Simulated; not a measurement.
# TmS, LDA with spin-orbit coupling: a self-consistent calculation at fixed positions

Program: an electronic-structure code (development build), plane waves with its own PAW datasets. The cell is a known structure type with other elements put in, then strained and with its atoms displaced. It was generated, and needn't be a real material.

## Input

Lengths are in Å, energies in eV and positions fractional. Keys for the starting density, mixing and convergence are left out.

```yaml
crystal:
  lattice:
    - [-0.038838, 2.705772, 2.741657]
    - [2.681735, -0.009593, 2.712411]
    - [2.711708, 2.706499, -0.039566]
  atoms:
    - { symbol: Tm, position: [0.546531, 0.494952, 0.507327], spin: 2, spin_axis: [0.70775, 0.70639, -0.01033] }
    - { symbol: S, position: [0.986881, 0.01761, 0.98916] }
kpoints:
  mp_grid: { grid: [6, 6, 6], shift: [0.5, 0.5, 0.0] }
magnetization:
  noncollinear: true
  spin_orbit: true
scf:
  occupations: { method: fermi_dirac }
hamiltonian:
  pseudopotentials: { kind: paw_fr }
  xc: lda
basis:
  ecutwfc: 420
```

## Result

- Free energy: -13570.9025 eV per cell, -6785.4512 eV per atom (its zero depends on the PAW datasets)
- Energy extrapolated to zero smearing: -13570.7828 eV per cell
- Valence electrons: 29
- k-points at the start of the run: 216
- Spin: spinor wavefunctions
- Total spin moment of the cell: about (0.0, 1.0, 0.0) μB

Electrons near each atom are the smooth valence density's integral over a sphere (radii in Å: Tm 1.40, S 1.32). The spheres may overlap, only waves up to 11 Å⁻¹ are summed, and the values aren't ionic charges. The spin moments are the program's own, under a smooth weight round each atom that overlaps its neighbours', so an atom can show some of a neighbour's spin and they needn't add up to the total.

| Atom | Electrons | Spin moment (x, y, z), μB |
|---|---|---|
| Tm 1 | 21.04 | 0.01, 0.98, -0.04 |
| S 2 | 5.52 | 0.00, 0.00, 0.00 |

Long-wave Fourier components of the smooth valence density, as its integral over the cell times exp(-iG·r), in electrons:

| h k l | d, Å | Re | Im |
|---|---|---|---|
| 0 0 1 | 3.173 | -13.3 | 0.96 |
| 1 0 0 | 3.172 | -12.7 | 4.96 |
| 0 1 0 | 3.127 | -13.3 | -0.84 |
| 1 1 1 | 3.112 | -12.5 | 5.01 |
| 1 1 0 | 2.746 | 16.7 | -3.92 |
| 0 1 1 | 2.716 | 17.0 | -0.31 |
| 1 0 1 | 2.711 | 16.1 | -4.58 |
| 1 0 -1 | 1.956 | 11.7 | -2.75 |
| 0 1 -1 | 1.933 | 11.8 | 0.74 |
| 2 1 1 | 1.925 | 9.88 | -6.20 |
| 1 -1 0 | 1.922 | 11.2 | -3.41 |
| 1 1 2 | 1.915 | 11.1 | -3.75 |
| 1 2 1 | 1.907 | 11.3 | -3.05 |
| 1 1 -1 | 1.665 | -9.07 | 1.98 |

This state isn't known to be the ground state. An open f shell has many self-consistent states, and a run often ends in a higher one.
